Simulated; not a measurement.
# Y2, r2SCAN: a self-consistent calculation at fixed positions

Program: an electronic-structure code (development build), plane waves with its own PAW datasets. The cell is a known structure type with other elements put in, at an estimated volume. It was generated, and needn't be a real material.

## Input

Lengths are in Å, energies in eV and positions fractional. Keys for the starting density, mixing and convergence are left out.

```yaml
crystal:
  lattice:
    - [1.621904, 2.809214, 0.0]
    - [-1.621904, 2.809214, 0.0]
    - [0.0, 0.0, 6.021519]
  atoms:
    - { symbol: "Y", position: [0.33333, 0.33334, 0.25] }
    - { symbol: "Y", position: [0.66666, 0.66667, 0.75] }
kpoints:
  mp_grid: { grid: [6, 6, 3], shift: [0.0, 0.0, 0.0] }
magnetization:
  spin_polarized: false
scf:
  occupations: { method: fermi_dirac, width: 0.0437 }
  lower_state_search: "off"
hamiltonian:
  pseudopotentials: { kind: paw }
  xc: r2scan
basis:
  ecutwfc: 500
```

## Result

- Free energy: -7718.8309 eV per cell, -3859.4154 eV per atom (its zero depends on the PAW datasets)
- Energy extrapolated to zero smearing: -7718.8216 eV per cell
- Valence electrons: 22
- k-points at the start of the run: 14
- Spin: not polarised

Electrons near each atom are the smooth valence density's integral over a sphere (radii in Å: Y 1.40). The spheres may overlap, only waves up to 11 Å⁻¹ are summed, and the values aren't ionic charges.

| Atom | Electrons |
|---|---|
| Y 1 | 9.02 |
| Y 2 | 9.02 |

Long-wave Fourier components of the smooth valence density, as its integral over the cell times exp(-iG·r), in electrons:

| h k l | d, Å | Re | Im |
|---|---|---|---|
| 0 0 2 | 3.011 | -10.4 | 0.00 |
| 0 1 0 | 2.809 | -4.80 | 0.00 |
| 1 0 0 | 2.809 | -4.80 | 0.00 |
| 1 1 0 | 2.809 | -4.80 | 0.00 |
| 0 1 1 | 2.546 | -7.33 | 0.00 |
| 0 1 -1 | 2.546 | 7.33 | 0.00 |
| 1 0 1 | 2.546 | -7.33 | 0.00 |
| 1 0 -1 | 2.546 | 7.33 | 0.00 |
| 1 1 1 | 2.546 | 7.33 | 0.00 |
| 1 1 -1 | 2.546 | -7.33 | 0.00 |
| 0 1 2 | 2.054 | 3.11 | 0.00 |
| 0 1 -2 | 2.054 | 3.11 | 0.00 |
| 1 0 2 | 2.054 | 3.11 | 0.00 |
| 1 0 -2 | 2.054 | 3.11 | 0.00 |

This state isn't known to be the ground state.
